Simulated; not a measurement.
# Al2In2, a composed functional: a self-consistent calculation at fixed positions

Program: an electronic-structure code (development build), plane waves with its own PAW datasets. The cell is a known structure type with other elements put in, then strained and with its atoms displaced. It was generated, and needn't be a real material.

## Input

Lengths are in Å, energies in eV and positions fractional. Keys for the starting density, mixing and convergence are left out.

```yaml
crystal:
  lattice:
    - [4.53176, 0.012678, 0.002092]
    - [0.012678, 4.555137, 0.009655]
    - [0.002006, 0.009258, 4.400612]
  atoms:
    - { symbol: Al, position: [0.968963, 0.481958, 0.51244] }
    - { symbol: Al, position: [0.488304, 0.061801, 0.52512] }
    - { symbol: In, position: [0.997578, 0.931395, 0.097032] }
    - { symbol: In, position: [0.559681, 0.483454, 0.987513] }
kpoints:
  mp_grid: { grid: [2, 2, 2], shift: [0, 0, 0] }
magnetization:
  spin_polarized: false
scf:
  occupations: { method: fermi_dirac, width: 0.0431 }
hamiltonian:
  pseudopotentials: { kind: paw }
  xc: { exchange: pbesol, correlation: pbesol, exx: { coeff: 0.234 } }
basis:
  ecutwfc: 420
```

## Result

The hybrid ran on the mesh above. Its free energy and density were then corrected to a 4×4×4 mesh, by adding the change that a PBEsol run showed between the two meshes.

- Free energy: -12150.9474 eV per cell, -3037.7368 eV per atom (its zero depends on the PAW datasets)
- Valence electrons: 32
- k-points at the start of the run: 8
- Spin: not polarised

Electrons near each atom are the smooth valence density's integral over a sphere (radii in Å: Al 1.40, In 1.40). The spheres may overlap, only waves up to 11 Å⁻¹ are summed, and the values aren't ionic charges.

| Atom | Electrons |
|---|---|
| Al 1 | 1.88 |
| Al 2 | 1.82 |
| In 3 | 11.48 |
| In 4 | 11.49 |

Long-wave Fourier components of the smooth valence density, as its integral over the cell times exp(-iG·r), in electrons:

| h k l | d, Å | Re | Im |
|---|---|---|---|
| 0 1 0 | 4.555 | -0.96 | 2.42 |
| 1 0 0 | 4.532 | 0.67 | 3.96 |
| 0 0 1 | 4.401 | 15.1 | -4.53 |
| 1 1 0 | 3.222 | 13.8 | 1.32 |
| 1 -1 0 | 3.204 | 13.3 | -7.27 |
| 0 1 1 | 3.172 | 0.13 | -2.50 |
| 1 0 1 | 3.158 | -1.02 | -2.25 |
| 0 1 -1 | 3.158 | -3.91 | 6.84 |
| 1 0 -1 | 3.156 | -0.68 | 8.05 |
| 1 1 1 | 2.604 | 13.2 | -2.36 |
| 1 1 -1 | 2.595 | 9.58 | 3.45 |
| 1 -1 -1 | 2.593 | 12.2 | -2.09 |
| 1 -1 1 | 2.587 | 9.66 | -8.04 |
| 0 2 0 | 2.277 | 9.07 | 5.43 |

This state isn't known to be the ground state.
